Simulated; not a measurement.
# Ba2Zn2S2O2, PBE: a self-consistent calculation at fixed positions

Program: an electronic-structure code (development build), plane waves with its own PAW datasets. The cell is strained, with displaced atoms. It was generated, and needn't be a real material.

## Input

Lengths are in Å, energies in eV and positions fractional. Keys for the starting density, mixing and convergence are left out.

```yaml
crystal:
  lattice:
    - [3.997941, -0.123016, 0.000997]
    - [2.198529, -6.536371, 0.089086]
    - [-0.00154, 0.08432, -6.193119]
  atoms:
    - { symbol: Ba, position: [0.37519, 0.202113, 0.738962] }
    - { symbol: Ba, position: [0.616047, 0.780035, 0.252343] }
    - { symbol: Zn, position: [0.116514, 0.786216, 0.747268] }
    - { symbol: Zn, position: [0.884238, 0.20691, 0.248399] }
    - { symbol: S, position: [0.703212, 0.620881, 0.745202] }
    - { symbol: S, position: [0.300695, 0.385328, 0.256586] }
    - { symbol: O, position: [0.002856, 0.990147, 0.004461] }
    - { symbol: O, position: [0.000414, 0.009328, 0.499242] }
kpoints:
  mp_grid: { grid: [5, 3, 3], shift: [0.5, 0.5, 0.0] }
magnetization:
  spin_polarized: false
scf:
  occupations: { method: fermi_dirac }
  lower_state_search: "off"
hamiltonian:
  pseudopotentials: { kind: paw }
  xc: pbe
basis:
  ecutwfc: 420
```

## Result

- Free energy: -21485.3517 eV per cell, -2685.6690 eV per atom (its zero depends on the PAW datasets)
- Energy extrapolated to zero smearing: -21485.3517 eV per cell
- Valence electrons: 68
- k-points at the start of the run: 23
- Spin: not polarised

Electrons near each atom are the smooth valence density's integral over a sphere (radii in Å: Ba 1.40, Zn 1.40, S 1.32, O 0.95). The spheres may overlap, only waves up to 11 Å⁻¹ are summed, and the values aren't ionic charges.

| Atom | Electrons |
|---|---|
| Ba 1 | 7.37 |
| Ba 2 | 7.37 |
| Zn 3 | 11.55 |
| Zn 4 | 11.58 |
| S 5 | 5.45 |
| S 6 | 5.43 |
| O 7 | 5.62 |
| O 8 | 5.62 |

Long-wave Fourier components of the smooth valence density, as the integral over the cell of the density times exp(-iG·r), in electrons:

| h k l | d, Å | Re | Im |
|---|---|---|---|
| 0 1 0 | 6.464 | 13.0 | 0.49 |
| 0 0 1 | 6.191 | -1.06 | -0.22 |
| 0 1 -1 | 4.533 | 13.7 | 0.56 |
| 0 1 1 | 4.412 | -13.6 | 0.88 |
| 1 1 0 | 3.882 | 14.3 | -0.40 |
| 1 0 0 | 3.750 | 14.9 | -0.30 |
| 1 1 -1 | 3.300 | 8.78 | 1.14 |
| 1 1 1 | 3.278 | -8.09 | -0.64 |
| 0 2 0 | 3.232 | -12.2 | -1.42 |
| 1 0 1 | 3.220 | 11.4 | 0.31 |
| 1 0 -1 | 3.195 | -10.9 | 0.23 |
| 0 0 2 | 3.096 | -20.5 | -1.03 |
| 1 2 0 | 3.023 | 10.7 | -0.25 |
| 0 2 -1 | 2.898 | 0.03 | 1.38 |

This state isn't known to be the ground state.
